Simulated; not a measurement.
# Nd2Mn4Si4, PBE +U: a self-consistent calculation at fixed positions

Program: an electronic-structure code (development build), plane waves with its own PAW datasets. The cell matches entry 1539058 of the Crystallography Open Database, at 1.011 times its volume per atom.

## Input

Lengths are in Å, energies in eV and positions fractional. Keys for the starting density, mixing and convergence are left out.

```yaml
crystal:
  lattice:
    - [-2.01289619, 2.01289619, 5.29545763]
    - [4.02579237, -4.02579237, 10.59091527]
    - [2.01289619, 2.01289619, -5.29545763]
  atoms:
    - { symbol: Nd, position: [0.0, 0.0, 0.0] }
    - { symbol: Nd, position: [0.0, 0.5, 0.0] }
    - { symbol: Mn, position: [0.75, 0.125, 0.5] }
    - { symbol: Mn, position: [0.75, 0.625, 0.5] }
    - { symbol: Mn, position: [0.25, 0.375, 0.5] }
    - { symbol: Mn, position: [0.25, 0.875, 0.5] }
    - { symbol: Si, position: [0.378, 0.189, 0.0] }
    - { symbol: Si, position: [0.378, 0.689, 0.0] }
    - { symbol: Si, position: [0.622, 0.311, 0.0] }
    - { symbol: Si, position: [0.622, 0.811, 0.0] }
kpoints:
  mp_grid: { grid: [5, 3, 6], shift: [0.5, 0.0, 0.5] }
magnetization:
  spin_polarized: true
scf:
  occupations: { method: fermi_dirac }
hamiltonian:
  pseudopotentials: { kind: paw }
  xc: pbe
  hubbard:
    projectors: all-electron-ortho-atomic
    sites:
      - { species: Mn, l: d, u_eff: 3.2 }
      - { species: Nd, l: f, u_eff: 6.81 }
basis:
  ecutwfc: 420
```

## Result

- Free energy: -32796.4196 eV per cell, -3279.6420 eV per atom (its zero depends on the PAW datasets)
- Energy extrapolated to zero smearing: -32796.3264 eV per cell
- Valence electrons: 104
- k-points at the start of the run: 45 (the crystal's symmetry wasn't imposed)
- Spin: collinear
- Total spin moment of the cell: about 0.0 μB

Electrons near each atom are the smooth valence density's integral over a sphere (radii in Å: Nd 1.40, Mn 1.40, Si 1.40). The spheres may overlap, only waves up to 11 Å⁻¹ are summed, and the values aren't ionic charges. The spin moments are the program's own, from other spheres that don't overlap.

| Atom | Electrons | Spin moment, μB |
|---|---|---|
| Nd 1 | 11.51 | -3.04 |
| Nd 2 | 11.51 | 3.04 |
| Mn 3 | 14.56 | -3.62 |
| Mn 4 | 14.56 | -3.61 |
| Mn 5 | 14.56 | 3.62 |
| Mn 6 | 14.56 | 3.61 |
| Si 7 | 3.70 | 0.00 |
| Si 8 | 3.70 | 0.00 |
| Si 9 | 3.70 | 0.00 |
| Si 10 | 3.70 | 0.00 |

Long-wave Fourier components of the smooth valence density, as its integral over the cell times exp(-iG·r), in electrons:

| h k l | d, Å | Re | Im |
|---|---|---|---|
| 1 2 -1 | 5.295 | -30.9 | 0.00 |
| 1 0 0 | 3.763 | 11.3 | 0.00 |
| 0 2 -1 | 3.763 | 11.3 | 0.00 |
| 0 2 0 | 3.763 | 11.3 | 0.00 |
| 1 0 -1 | 3.763 | 11.3 | 0.00 |
| 0 0 1 | 2.847 | -24.4 | 0.00 |
| 1 -2 0 | 2.847 | -24.4 | 0.00 |
| 2 2 -1 | 2.654 | 13.0 | 0.00 |
| 1 4 -1 | 2.654 | 13.0 | 0.00 |
| 1 4 -2 | 2.654 | 13.0 | 0.00 |
| 2 2 -2 | 2.654 | 13.0 | 0.00 |
| 2 4 -2 | 2.648 | 45.8 | 0.00 |
| 0 3 0 | 2.509 | 0.00 | 0.02 |
| 1 2 0 | 2.507 | 46.5 | 0.00 |

This state isn't known to be the ground state. An open f shell has many self-consistent states, and a run often ends in a higher one.
